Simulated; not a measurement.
# Se2Br2, PBE: a self-consistent calculation at fixed positions

Program: an electronic-structure code (development build), plane waves with its own PAW datasets. The cell is a crystal's, with a point defect. It was generated, and needn't be a real material.

## Input

Lengths are in Å, energies in eV and positions fractional. Keys for the starting density, mixing and convergence are left out.

```yaml
crystal:
  lattice:
    - [-3.186153, -0.021239, 3.225007]
    - [3.235093, -0.022814, 3.273946]
    - [-0.001575, 6.641162, -0.044054]
  atoms:
    - { symbol: Se, position: [0.03686, 0.952924, 0.503815] }
    - { symbol: Br, position: [0.563003, 0.400544, 0.996666] }
    - { symbol: Br, position: [0.018214, 0.971169, 0.950384] }
    - { symbol: Se, position: [0.482079, 0.641087, 0.482191] }
kpoints:
  mp_grid: { grid: [4, 4, 3], shift: [0.5, 0.5, 0.0] }
magnetization:
  spin_polarized: true
scf:
  occupations: { method: gaussian, width: 0.0143 }
hamiltonian:
  pseudopotentials: { kind: paw }
  xc: pbe
basis:
  ecutwfc: 420
```

## Result

- Free energy: -16502.7775 eV per cell, -4125.6944 eV per atom (its zero depends on the PAW datasets)
- Energy extrapolated to zero smearing: -16502.7773 eV per cell
- Valence electrons: 46
- k-points at the start of the run: 24
- Spin: collinear
- Total spin moment of the cell: about 0.3 μB

Electrons near each atom are the smooth valence density's integral over a sphere (radii in Å: Se 1.40, Br 1.40). The spheres may overlap, only waves up to 11 Å⁻¹ are summed, and the values aren't ionic charges. The spin moments are the program's own, from other spheres that don't overlap.

| Atom | Electrons | Spin moment, μB |
|---|---|---|
| Se 1 | 14.61 | 0.01 |
| Br 2 | 5.82 | 0.11 |
| Br 3 | 5.81 | 0.10 |
| Se 4 | 14.62 | 0.01 |

Long-wave Fourier components of the smooth valence density, as its integral over the cell times exp(-iG·r), in electrons:

| h k l | d, Å | Re | Im |
|---|---|---|---|
| 0 0 1 | 6.641 | -17.5 | 0.62 |
| 0 1 0 | 4.602 | 5.05 | 12.2 |
| 1 0 0 | 4.533 | -0.03 | -3.27 |
| 0 1 -1 | 3.800 | -4.35 | -16.9 |
| 0 1 1 | 3.765 | -2.73 | -12.4 |
| 1 0 -1 | 3.760 | 0.26 | 2.55 |
| 1 0 1 | 3.728 | 0.29 | 8.01 |
| 0 0 2 | 3.320 | 28.4 | 4.04 |
| 1 1 0 | 3.249 | 25.5 | -6.23 |
| 1 -1 0 | 3.210 | 20.5 | 0.17 |
| 1 1 -1 | 2.934 | -12.1 | 7.17 |
| 1 1 1 | 2.903 | -13.9 | 7.64 |
| 1 -1 1 | 2.891 | -9.61 | -6.07 |
| 1 -1 -1 | 2.890 | -12.4 | -6.92 |

This state isn't known to be the ground state.
